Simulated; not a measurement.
# Hg7AgTl4, a composed functional: a self-consistent calculation at fixed positions

Program: an electronic-structure code (development build), plane waves with its own PAW datasets. The cell is a crystal's, with a point defect. It was generated, and needn't be a real material.

## Input

Lengths are in Å, energies in eV and positions fractional. Keys for the starting density, mixing and convergence are left out.

```yaml
crystal:
  lattice:
    - [0.026078, 7.305197, 5.712433]
    - [3.659126, -3.650114, 2.869886]
    - [3.676777, 3.671978, -2.864429]
  atoms:
    - { symbol: Hg, position: [0.354654, 0.888483, 0.501588] }
    - { symbol: Hg, position: [0.812314, 0.365907, 0.004182] }
    - { symbol: Hg, position: [0.085112, 0.219948, 0.384085] }
    - { symbol: Hg, position: [0.568956, 0.744416, 0.968312] }
    - { symbol: Hg, position: [0.141688, 0.691564, 0.035201] }
    - { symbol: Ag, position: [0.689592, 0.147627, 0.507736] }
    - { symbol: Hg, position: [0.444368, 0.274677, 0.004522] }
    - { symbol: Hg, position: [0.948916, 0.784269, 0.590146] }
    - { symbol: Tl, position: [0.126263, 0.147739, 0.935151] }
    - { symbol: Tl, position: [0.680847, 0.665703, 0.405213] }
    - { symbol: Tl, position: [0.376154, 0.344468, 0.554872] }
    - { symbol: Tl, position: [0.910468, 0.920656, 0.125723] }
kpoints:
  mp_grid: { grid: [2, 3, 3], shift: [0.5, 0.0, 0.0] }
magnetization:
  spin_polarized: false
scf:
  occupations: { method: fermi_dirac }
  lower_state_search: "off"
hamiltonian:
  pseudopotentials: { kind: paw }
  xc: { exchange: rpbe, correlation: lda }
basis:
  ecutwfc: 420
```

## Result

- Free energy: -151322.7645 eV per cell, -12610.2304 eV per atom (its zero depends on the PAW datasets)
- Energy extrapolated to zero smearing: -151322.7031 eV per cell
- Valence electrons: 211
- k-points at the start of the run: 9
- Spin: not polarised

Electrons near each atom are the smooth valence density's integral over a sphere (radii in Å: Hg 1.40, Ag 1.40, Tl 1.40). The spheres may overlap, only waves up to 11 Å⁻¹ are summed, and the values aren't ionic charges.

| Atom | Electrons |
|---|---|
| Hg 1 | 18.64 |
| Hg 2 | 18.61 |
| Hg 3 | 18.78 |
| Hg 4 | 18.59 |
| Hg 5 | 18.67 |
| Ag 6 | 17.99 |
| Hg 7 | 18.62 |
| Hg 8 | 18.64 |
| Tl 9 | 11.64 |
| Tl 10 | 11.43 |
| Tl 11 | 11.41 |
| Tl 12 | 11.71 |

Long-wave Fourier components of the smooth valence density, as its integral over the cell times exp(-iG·r), in electrons:

| h k l | d, Å | Re | Im |
|---|---|---|---|
| 1 0 0 | 9.002 | 5.02 | 2.74 |
| 0 0 1 | 5.700 | 5.33 | -8.25 |
| 0 1 0 | 5.686 | 13.6 | -1.98 |
| 1 0 1 | 5.195 | 2.33 | -9.61 |
| 1 -1 0 | 5.164 | 11.8 | -12.5 |
| 1 1 0 | 4.516 | 3.43 | -0.91 |
| 0 1 -1 | 4.514 | -20.4 | 0.91 |
| 1 0 -1 | 4.509 | -0.21 | 9.52 |
| 2 0 0 | 4.501 | 10.9 | -4.66 |
| 1 -1 1 | 4.490 | 10.3 | -7.77 |
| 2 0 1 | 3.834 | 2.14 | -8.31 |
| 2 -1 0 | 3.814 | 1.02 | -9.33 |
| 1 1 -1 | 3.695 | 19.0 | -2.75 |
| 0 1 1 | 3.668 | -29.3 | -0.41 |

This state isn't known to be the ground state.
